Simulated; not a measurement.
# Ta2S2O8, a composed functional: a self-consistent calculation at fixed positions

Program: an electronic-structure code (development build), plane waves with its own PAW datasets. The cell is a known structure type with other elements put in, at an estimated volume. It was generated, and needn't be a real material.

## Input

Lengths are in Å, energies in eV and positions fractional. Keys for the starting density, mixing and convergence are left out.

```yaml
crystal:
  lattice:
    - [2.619137, 3.986914, 0.0]
    - [2.619137, -3.986914, 0.0]
    - [0.0, 0.0, -6.553887]
  atoms:
    - { symbol: Ta, position: [0.0, 0.0, 0.0] }
    - { symbol: Ta, position: [0.0, 0.0, 0.5] }
    - { symbol: S, position: [0.35104, 0.64896, 0.75] }
    - { symbol: S, position: [0.64896, 0.35104, 0.25] }
    - { symbol: O, position: [0.24966, 0.75034, 0.93736] }
    - { symbol: O, position: [0.75034, 0.24966, 0.43736] }
    - { symbol: O, position: [0.75034, 0.24966, 0.06264] }
    - { symbol: O, position: [0.24966, 0.75034, 0.56264] }
    - { symbol: O, position: [0.69639, 0.77147, 0.75] }
    - { symbol: O, position: [0.30361, 0.22853, 0.25] }
    - { symbol: O, position: [0.77147, 0.69639, 0.25] }
    - { symbol: O, position: [0.22853, 0.30361, 0.75] }
kpoints:
  mp_grid: { grid: [4, 4, 3], shift: [0.5, 0.5, 0.0] }
magnetization:
  spin_polarized: false
scf:
  occupations: { method: fermi_dirac, width: 0.1167 }
  lower_state_search: "off"
hamiltonian:
  pseudopotentials: { kind: paw }
  xc: { exchange: r2scan, correlation: pbesol }
total_charge: -1
basis:
  ecutwfc: 500
```

## Result

- Free energy: -26266.8132 eV per cell, -2188.9011 eV per atom (its zero depends on the PAW datasets)
- Energy extrapolated to zero smearing: -26266.6070 eV per cell
- Valence electrons: 87
- k-points at the start of the run: 12
- Spin: not polarised

Electrons near each atom are the smooth valence density's integral over a sphere (radii in Å: Ta 1.40, S 1.32, O 0.95). The spheres may overlap, only waves up to 11 Å⁻¹ are summed, and the values aren't ionic charges.

| Atom | Electrons |
|---|---|
| Ta 1 | 11.80 |
| Ta 2 | 11.80 |
| S 3 | 9.97 |
| S 4 | 9.97 |
| O 5 | 6.08 |
| O 6 | 6.08 |
| O 7 | 6.08 |
| O 8 | 6.08 |
| O 9 | 6.05 |
| O 10 | 6.05 |
| O 11 | 6.05 |
| O 12 | 6.05 |

Long-wave Fourier components of the smooth valence density, as its integral over the cell times exp(-iG·r), in electrons:

| h k l | d, Å | Re | Im |
|---|---|---|---|
| 0 1 0 | 4.378 | 12.2 | 0.00 |
| 1 0 0 | 4.378 | 12.2 | 0.00 |
| 1 -1 0 | 3.987 | 13.1 | 0.00 |
| 0 1 1 | 3.640 | -12.8 | 0.00 |
| 0 1 -1 | 3.640 | 12.8 | 0.00 |
| 1 0 1 | 3.640 | 12.8 | 0.00 |
| 1 0 -1 | 3.640 | -12.8 | 0.00 |
| 1 -1 1 | 3.406 | -13.8 | 0.00 |
| 1 -1 -1 | 3.406 | 13.8 | 0.00 |
| 0 0 2 | 3.277 | 4.11 | 0.00 |
| 0 1 2 | 2.623 | 15.0 | 0.00 |
| 0 1 -2 | 2.623 | 15.0 | 0.00 |
| 1 0 2 | 2.623 | 15.0 | 0.00 |
| 1 0 -2 | 2.623 | 15.0 | 0.00 |

This state isn't known to be the ground state.
